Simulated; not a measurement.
# CuN2Ca2Cl2, r2SCAN +U with spin-orbit coupling: a self-consistent calculation at fixed positions

Program: an electronic-structure code (development build), plane waves with its own PAW datasets. The cell is a known structure type with other elements put in, then strained and with its atoms displaced. It was generated, and needn't be a real material.

## Input

Lengths are in Å, energies in eV and positions fractional. Keys for the starting density, mixing and convergence are left out.

```yaml
crystal:
  lattice:
    - [0.008197, 3.83437, -0.002831]
    - [3.828128, 0.008197, 0.000713]
    - [1.916782, 1.926766, -7.431508]
  atoms:
    - { symbol: Cu, position: [0.012457, 0.010944, 0.98775], spin: 1, spin_axis: [0.24224, 0.2435, -0.93917] }
    - { symbol: "N", position: [0.496259, 0.991101, 0.999611] }
    - { symbol: "N", position: [0.005569, 0.479204, 0.004078] }
    - { symbol: Ca, position: [0.402907, 0.413702, 0.207646] }
    - { symbol: Ca, position: [0.6037, 0.616622, 0.789452] }
    - { symbol: Cl, position: [0.181143, 0.177762, 0.628584] }
    - { symbol: Cl, position: [0.824931, 0.812814, 0.367494] }
kpoints:
  mp_grid: { grid: [5, 5, 3], shift: [0.5, 0.0, 0.0] }
magnetization:
  noncollinear: true
  spin_orbit: true
scf:
  occupations: { method: fermi_dirac, width: 0.0867 }
hamiltonian:
  pseudopotentials: { kind: paw_fr }
  xc: r2scan
  hubbard:
    projectors: all-electron-ortho-atomic
    sites: [{ species: Cu, l: d, u_eff: 3.62 }]
basis:
  ecutwfc: 500
```

## Result

- Free energy: -13214.1168 eV per cell, -1887.7310 eV per atom (its zero depends on the PAW datasets)
- Energy extrapolated to zero smearing: -13214.0880 eV per cell
- Valence electrons: 63
- k-points at the start of the run: 75
- Spin: spinor wavefunctions
- Total spin moment of the cell: about (0.3, 0.3, -1.1) μB

Electrons near each atom are the smooth valence density's integral over a sphere (radii in Å: Cu 1.40, N 1.02, Ca 1.40, Cl 1.28). The spheres may overlap, only waves up to 11 Å⁻¹ are summed, and the values aren't ionic charges. The spin moments are the program's own, under a smooth weight round each atom that overlaps its neighbours', so an atom can show some of a neighbour's spin and they needn't add up to the total.

| Atom | Electrons | Spin moment (x, y, z), μB |
|---|---|---|
| Cu 1 | 19.51 | 0.02, 0.02, -0.08 |
| N 2 | 4.80 | 0.12, 0.12, -0.46 |
| N 3 | 4.81 | 0.12, 0.12, -0.48 |
| Ca 4 | 8.56 | 0.01, 0.01, -0.03 |
| Ca 5 | 8.55 | 0.01, 0.01, -0.03 |
| Cl 6 | 6.29 | 0.00, 0.00, 0.00 |
| Cl 7 | 6.28 | 0.00, 0.00, 0.00 |

Eigenvalues of the Hubbard occupation matrices (spin and orbital together):

- Cu 1 3d: 0.72 0.78 0.97 0.98 0.98 0.98 0.99 0.99 1.00 1.00

Long-wave Fourier components of the smooth valence density, as its integral over the cell times exp(-iG·r), in electrons:

| h k l | d, Å | Re | Im |
|---|---|---|---|
| 0 0 1 | 7.430 | 23.3 | 1.19 |
| 0 0 2 | 3.715 | 11.3 | 2.00 |
| 1 0 1 | 3.714 | 8.74 | -0.28 |
| 1 0 0 | 3.711 | 8.98 | -1.31 |
| 0 1 0 | 3.707 | 8.90 | -0.24 |
| 0 1 1 | 3.707 | 8.99 | 0.98 |
| 1 0 2 | 3.034 | 12.4 | 0.66 |
| 1 0 -1 | 3.030 | 11.5 | -2.27 |
| 0 1 -1 | 3.030 | 11.7 | -3.04 |
| 0 1 2 | 3.029 | 12.3 | 0.47 |
| 1 1 1 | 2.715 | 23.7 | -2.43 |
| 1 -1 0 | 2.703 | 23.7 | 0.98 |
| 1 1 2 | 2.551 | 5.63 | -0.64 |
| 1 1 0 | 2.549 | 6.78 | -2.88 |

This state isn't known to be the ground state.
